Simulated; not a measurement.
# Cs2Lu4Br6, RPBE with spin-orbit coupling: a self-consistent calculation at fixed positions

Program: an electronic-structure code (development build), plane waves with its own PAW datasets. The cell is a known structure type with other elements put in, at an estimated volume. It was generated, and needn't be a real material.

## Input

Lengths are in Å, energies in eV and positions fractional. Keys for the starting density, mixing and convergence are left out.

```yaml
crystal:
  lattice:
    - [5.219775, 6.529346, 0.0]
    - [5.219775, -6.529346, 0.0]
    - [0.0, 0.0, -6.14789]
  atoms:
    - { symbol: Cs, position: [0.678, 0.322, 0.75] }
    - { symbol: Cs, position: [0.322, 0.678, 0.25] }
    - { symbol: Lu, position: [0.844, 0.844, 0.0] }
    - { symbol: Lu, position: [0.156, 0.156, 0.5] }
    - { symbol: Lu, position: [0.156, 0.156, 0.0] }
    - { symbol: Lu, position: [0.844, 0.844, 0.5] }
    - { symbol: Br, position: [0.1181, 0.8819, 0.75] }
    - { symbol: Br, position: [0.8819, 0.1181, 0.25] }
    - { symbol: Br, position: [0.596, 0.8332, 0.75] }
    - { symbol: Br, position: [0.404, 0.1668, 0.25] }
    - { symbol: Br, position: [0.8332, 0.596, 0.25] }
    - { symbol: Br, position: [0.1668, 0.404, 0.75] }
kpoints:
  mp_grid: { grid: [3, 3, 3], shift: [0.5, 0.5, 0.0] }
magnetization:
  noncollinear: true
  spin_orbit: true
scf:
  occupations: { method: fermi_dirac }
hamiltonian:
  pseudopotentials: { kind: paw_fr }
  xc: rpbe
basis:
  ecutwfc: 420
```

## Result

- Free energy: -87162.8799 eV per cell, -7263.5733 eV per atom (its zero depends on the PAW datasets)
- Energy extrapolated to zero smearing: -87162.6711 eV per cell
- Valence electrons: 160
- k-points at the start of the run: 8
- Spin: spinor wavefunctions, with every site's spin moment under 0.01 μB

Electrons near each atom are the smooth valence density's integral over a sphere (radii in Å: Cs 1.40, Lu 1.40, Br 1.40). The spheres may overlap, only waves up to 11 Å⁻¹ are summed, and the values aren't ionic charges.

| Atom | Electrons |
|---|---|
| Cs 1 | 6.69 |
| Cs 2 | 6.69 |
| Lu 3 | 23.20 |
| Lu 4 | 23.20 |
| Lu 5 | 23.20 |
| Lu 6 | 23.20 |
| Br 7 | 6.27 |
| Br 8 | 6.27 |
| Br 9 | 6.26 |
| Br 10 | 6.26 |
| Br 11 | 6.26 |
| Br 12 | 6.26 |

Long-wave Fourier components of the smooth valence density, as its integral over the cell times exp(-iG·r), in electrons:

| h k l | d, Å | Re | Im |
|---|---|---|---|
| 0 1 0 | 8.154 | 51.0 | 0.00 |
| 1 0 0 | 8.154 | 51.0 | 0.00 |
| 1 -1 0 | 6.529 | 85.3 | 0.00 |
| 1 1 0 | 5.220 | -29.3 | 0.00 |
| 0 1 1 | 4.909 | 0.52 | 0.00 |
| 0 1 -1 | 4.909 | -0.52 | 0.00 |
| 1 0 1 | 4.909 | -0.52 | 0.00 |
| 1 0 -1 | 4.909 | 0.52 | 0.00 |
| 1 -1 1 | 4.476 | -1.37 | 0.00 |
| 1 -1 -1 | 4.476 | 1.37 | 0.00 |
| 0 2 0 | 4.077 | -36.6 | 0.00 |
| 2 0 0 | 4.077 | -36.6 | 0.00 |
| 1 -2 0 | 4.018 | 50.7 | 0.00 |
| 2 -1 0 | 4.018 | 50.7 | 0.00 |

This state isn't known to be the ground state.
